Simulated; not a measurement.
# Si3Au4Yb2, PBE: a self-consistent calculation at fixed positions

Program: an electronic-structure code (development build), plane waves with its own PAW datasets. The cell is a crystal's, with a point defect. It was generated, and needn't be a real material.

## Input

Lengths are in Å, energies in eV and positions fractional. Keys for the starting density, mixing and convergence are left out.

```yaml
crystal:
  lattice:
    - [-2.075245, 6.203954, 5.01014]
    - [4.129003, 0.001748, -0.011096]
    - [2.078741, 2.052665, -4.989612]
  atoms:
    - { symbol: Si, position: [0.185325, 0.374048, 0.445106] }
    - { symbol: Si, position: [0.689289, 0.375659, 0.932409] }
    - { symbol: Si, position: [0.805686, 0.62833, 0.548903] }
    - { symbol: Au, position: [0.378387, 0.247732, 0.882648] }
    - { symbol: Au, position: [0.877913, 0.236987, 0.380413] }
    - { symbol: Au, position: [0.129076, 0.745035, 0.621239] }
    - { symbol: Au, position: [0.622304, 0.747904, 0.121565] }
    - { symbol: Yb, position: [0.99254, 0.989112, 0.994279] }
    - { symbol: Yb, position: [0.506514, 0.005419, 0.498318] }
kpoints:
  mp_grid: { grid: [3, 5, 4], shift: [0.5, 0.0, 0.5] }
magnetization:
  spin_polarized: false
scf:
  occupations: { method: fermi_dirac }
  lower_state_search: "off"
hamiltonian:
  pseudopotentials: { kind: paw }
  xc: pbe
basis:
  ecutwfc: 420
```

## Result

- Free energy: -82097.6307 eV per cell, -9121.9590 eV per atom (its zero depends on the PAW datasets)
- Energy extrapolated to zero smearing: -82097.5038 eV per cell
- Valence electrons: 136
- k-points at the start of the run: 30
- Spin: not polarised

Electrons near each atom are the smooth valence density's integral over a sphere (radii in Å: Si 1.40, Au 1.40, Yb 1.40). The spheres may overlap, only waves up to 11 Å⁻¹ are summed, and the values aren't ionic charges.

| Atom | Electrons |
|---|---|
| Si 1 | 3.84 |
| Si 2 | 3.84 |
| Si 3 | 3.93 |
| Au 4 | 18.02 |
| Au 5 | 18.33 |
| Au 6 | 18.16 |
| Au 7 | 18.18 |
| Yb 8 | 22.02 |
| Yb 9 | 22.02 |

Long-wave Fourier components of the smooth valence density, as its integral over the cell times exp(-iG·r), in electrons:

| h k l | d, Å | Re | Im |
|---|---|---|---|
| 1 0 0 | 7.643 | 0.59 | 4.55 |
| 0 0 1 | 5.168 | -2.39 | 1.36 |
| 1 0 -1 | 4.989 | -22.3 | 1.85 |
| 1 -1 -1 | 3.822 | 33.8 | -2.65 |
| 2 0 0 | 3.821 | 33.8 | -1.13 |
| 0 1 0 | 3.808 | 33.8 | -0.54 |
| 1 0 1 | 3.808 | 31.1 | 2.12 |
| 0 1 1 | 3.634 | 0.18 | -0.14 |
| 1 -1 0 | 3.626 | 0.80 | -0.52 |
| 2 0 -1 | 3.600 | 2.28 | 3.30 |
| 2 -1 -1 | 3.238 | -1.00 | -1.43 |
| 1 1 0 | 3.226 | -0.41 | 3.17 |
| 1 1 1 | 2.921 | -10.5 | 0.86 |
| 2 -1 0 | 2.918 | -10.2 | 2.48 |

This state isn't known to be the ground state.
